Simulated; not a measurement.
# C6K4, PBE: a self-consistent calculation at fixed positions

Program: an electronic-structure code (development build), plane waves with its own PAW datasets. The cell is disordered. It was generated, and needn't be a real material.

## Input

Lengths are in Å, energies in eV and positions fractional. Keys for the starting density, mixing and convergence are left out.

```yaml
crystal:
  lattice:
    - [6.283898, 0.598955, -0.004937]
    - [-0.591895, 6.169688, -0.239911]
    - [0.166359, 1.080988, 5.412274]
  atoms:
    - { symbol: C, position: [0.216874, 0.214157, 0.662468] }
    - { symbol: C, position: [0.310316, 0.155867, 0.995666] }
    - { symbol: C, position: [0.942503, 0.43936, 0.182822] }
    - { symbol: C, position: [0.854825, 0.005617, 0.458144] }
    - { symbol: K, position: [0.182695, 0.732836, 0.379943] }
    - { symbol: K, position: [0.884486, 0.082049, 0.953354] }
    - { symbol: C, position: [0.634797, 0.796386, 0.276385] }
    - { symbol: C, position: [0.387902, 0.8655, 0.930676] }
    - { symbol: K, position: [0.539121, 0.302494, 0.340399] }
    - { symbol: K, position: [0.7039, 0.616349, 0.760981] }
kpoints:
  mp_grid: { grid: [3, 3, 4], shift: [0.5, 0.0, 0.0] }
magnetization:
  spin_polarized: false
scf:
  occupations: { method: fermi_dirac }
  lower_state_search: "off"
hamiltonian:
  pseudopotentials: { kind: paw }
  xc: pbe
basis:
  ecutwfc: 420
```

## Result

- Free energy: -7629.8357 eV per cell, -762.9836 eV per atom (its zero depends on the PAW datasets)
- Energy extrapolated to zero smearing: -7629.6888 eV per cell
- Valence electrons: 60
- k-points at the start of the run: 19
- Spin: not polarised

Electrons near each atom are the smooth valence density's integral over a sphere (radii in Å: C 1.06, K 1.40). The spheres may overlap, only waves up to 11 Å⁻¹ are summed, and the values aren't ionic charges.

| Atom | Electrons |
|---|---|
| C 1 | 3.13 |
| C 2 | 3.25 |
| C 3 | 3.06 |
| C 4 | 3.11 |
| K 5 | 7.89 |
| K 6 | 7.96 |
| C 7 | 3.10 |
| C 8 | 3.12 |
| K 9 | 7.94 |
| K 10 | 7.89 |

Long-wave Fourier components of the smooth valence density, as its integral over the cell times exp(-iG·r), in electrons:

| h k l | d, Å | Re | Im |
|---|---|---|---|
| 1 0 0 | 6.305 | -0.83 | 4.90 |
| 0 1 0 | 6.128 | 4.14 | -0.13 |
| 0 0 1 | 5.449 | 0.47 | -4.90 |
| 0 1 1 | 4.425 | 4.84 | -2.42 |
| 1 -1 0 | 4.412 | 4.21 | -2.57 |
| 1 1 0 | 4.377 | 3.77 | -1.78 |
| 1 0 1 | 4.226 | -0.72 | 4.09 |
| 1 0 -1 | 4.027 | 4.77 | 1.19 |
| 0 1 -1 | 3.792 | 5.93 | -5.08 |
| 1 1 1 | 3.681 | 7.46 | -14.4 |
| 1 -1 -1 | 3.566 | 2.76 | -5.43 |
| 1 -1 1 | 3.307 | -1.18 | 15.0 |
| 1 1 -1 | 3.196 | -13.1 | -3.16 |
| 2 0 0 | 3.152 | -5.28 | 0.47 |

This state isn't known to be the ground state.
